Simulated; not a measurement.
# S2Sb4, PBE: a self-consistent calculation at fixed positions

Program: an electronic-structure code (development build), plane waves with its own PAW datasets. The cell is a known structure type with other elements put in, then strained and with its atoms displaced. It was generated, and needn't be a real material.

## Input

Lengths are in Å, energies in eV and positions fractional. Keys for the starting density, mixing and convergence are left out.

```yaml
crystal:
  lattice:
    - [5.616691, 0.048974, -0.075876]
    - [0.048974, 5.688797, -0.047617]
    - [-0.075876, -0.047617, 5.626308]
  atoms:
    - { symbol: S, position: [0.006407, 0.00912, 0.019366] }
    - { symbol: S, position: [0.509006, 0.498166, 0.508938] }
    - { symbol: Sb, position: [0.266969, 0.242594, 0.22888] }
    - { symbol: Sb, position: [0.226876, 0.761527, 0.774009] }
    - { symbol: Sb, position: [0.74729, 0.72332, 0.250904] }
    - { symbol: Sb, position: [0.750467, 0.233101, 0.737058] }
kpoints:
  mp_grid: { grid: [3, 3, 3], shift: [0.0, 0.5, 0.0] }
magnetization:
  spin_polarized: false
scf:
  occupations: { method: fermi_dirac }
  lower_state_search: "off"
hamiltonian:
  pseudopotentials: { kind: paw }
  xc: pbe
basis:
  ecutwfc: 420
```

## Result

- Free energy: -27737.9773 eV per cell, -4622.9962 eV per atom (its zero depends on the PAW datasets)
- Energy extrapolated to zero smearing: -27737.9093 eV per cell
- Valence electrons: 72
- k-points at the start of the run: 14
- Spin: not polarised

Electrons near each atom are the smooth valence density's integral over a sphere (radii in Å: S 1.32, Sb 1.40). The spheres may overlap, only waves up to 11 Å⁻¹ are summed, and the values aren't ionic charges.

| Atom | Electrons |
|---|---|
| S 1 | 5.73 |
| S 2 | 5.59 |
| Sb 3 | 13.08 |
| Sb 4 | 13.01 |
| Sb 5 | 12.96 |
| Sb 6 | 13.03 |

Long-wave Fourier components of the smooth valence density, as its integral over the cell times exp(-iG·r), in electrons:

| h k l | d, Å | Re | Im |
|---|---|---|---|
| 0 1 0 | 5.688 | 0.71 | -0.46 |
| 0 0 1 | 5.624 | 2.40 | -0.37 |
| 1 0 0 | 5.614 | 0.29 | 0.27 |
| 0 1 -1 | 4.032 | 7.55 | -1.73 |
| 1 1 0 | 4.030 | 7.56 | 0.02 |
| 1 0 -1 | 4.028 | 7.56 | -6.57 |
| 0 1 1 | 3.967 | 7.39 | 3.35 |
| 1 -1 0 | 3.962 | 7.40 | -4.57 |
| 1 0 1 | 3.921 | 7.20 | -2.06 |
| 1 1 -1 | 3.325 | 2.26 | -37.5 |
| 1 -1 -1 | 3.250 | 2.38 | 36.6 |
| 1 1 1 | 3.229 | -3.37 | 36.6 |
| 1 -1 1 | 3.228 | -1.30 | -37.1 |
| 0 2 0 | 2.844 | -28.1 | -4.35 |

This state isn't known to be the ground state.
